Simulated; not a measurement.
# CsTa, r2SCAN: a self-consistent calculation at fixed positions

Program: an electronic-structure code (development build), plane waves with its own PAW datasets. The cell is a known structure type with other elements put in, at an estimated volume. It was generated, and needn't be a real material.

## Input

Lengths are in Å, energies in eV and positions fractional. Keys for the starting density, mixing and convergence are left out.

```yaml
crystal:
  lattice:
    - [4.039346, 0.0, 0.0]
    - [0.0, 4.039346, 0.0]
    - [0.0, 0.0, 4.039346]
  atoms:
    - { symbol: Cs, position: [0.0, 0.0, 0.0] }
    - { symbol: Ta, position: [0.5, 0.5, 0.5] }
kpoints:
  mp_grid: { grid: [5, 5, 5], shift: [0.5, 0.5, 0.5] }
magnetization:
  spin_polarized: false
scf:
  occupations: { method: fermi_dirac }
  lower_state_search: "off"
hamiltonian:
  pseudopotentials: { kind: paw }
  xc: r2scan
basis:
  ecutwfc: 500
```

## Result

- Free energy: -15624.1699 eV per cell, -7812.0849 eV per atom (its zero depends on the PAW datasets)
- Energy extrapolated to zero smearing: -15624.1097 eV per cell
- Valence electrons: 22
- k-points at the start of the run: 10
- Spin: not polarised

Electrons near each atom are the smooth valence density's integral over a sphere (radii in Å: Cs 1.40, Ta 1.40). The spheres may overlap, only waves up to 11 Å⁻¹ are summed, and the values aren't ionic charges.

| Atom | Electrons |
|---|---|
| Cs 1 | 6.74 |
| Ta 2 | 10.76 |

Long-wave Fourier components of the smooth valence density, as its integral over the cell times exp(-iG·r), in electrons:

| h k l | d, Å | Re | Im |
|---|---|---|---|
| 0 0 1 | 4.039 | -3.90 | 0.00 |
| 0 1 0 | 4.039 | -3.90 | 0.00 |
| 1 0 0 | 4.039 | -3.90 | 0.00 |
| 0 1 1 | 2.856 | 8.65 | 0.00 |
| 0 1 -1 | 2.856 | 8.65 | 0.00 |
| 1 0 1 | 2.856 | 8.65 | 0.00 |
| 1 0 -1 | 2.856 | 8.65 | 0.00 |
| 1 1 0 | 2.856 | 8.65 | 0.00 |
| 1 -1 0 | 2.856 | 8.65 | 0.00 |
| 1 1 1 | 2.332 | -3.02 | 0.00 |
| 1 1 -1 | 2.332 | -3.02 | 0.00 |
| 1 -1 1 | 2.332 | -3.02 | 0.00 |
| 1 -1 -1 | 2.332 | -3.02 | 0.00 |
| 0 0 2 | 2.020 | 4.42 | 0.00 |

This state isn't known to be the ground state.
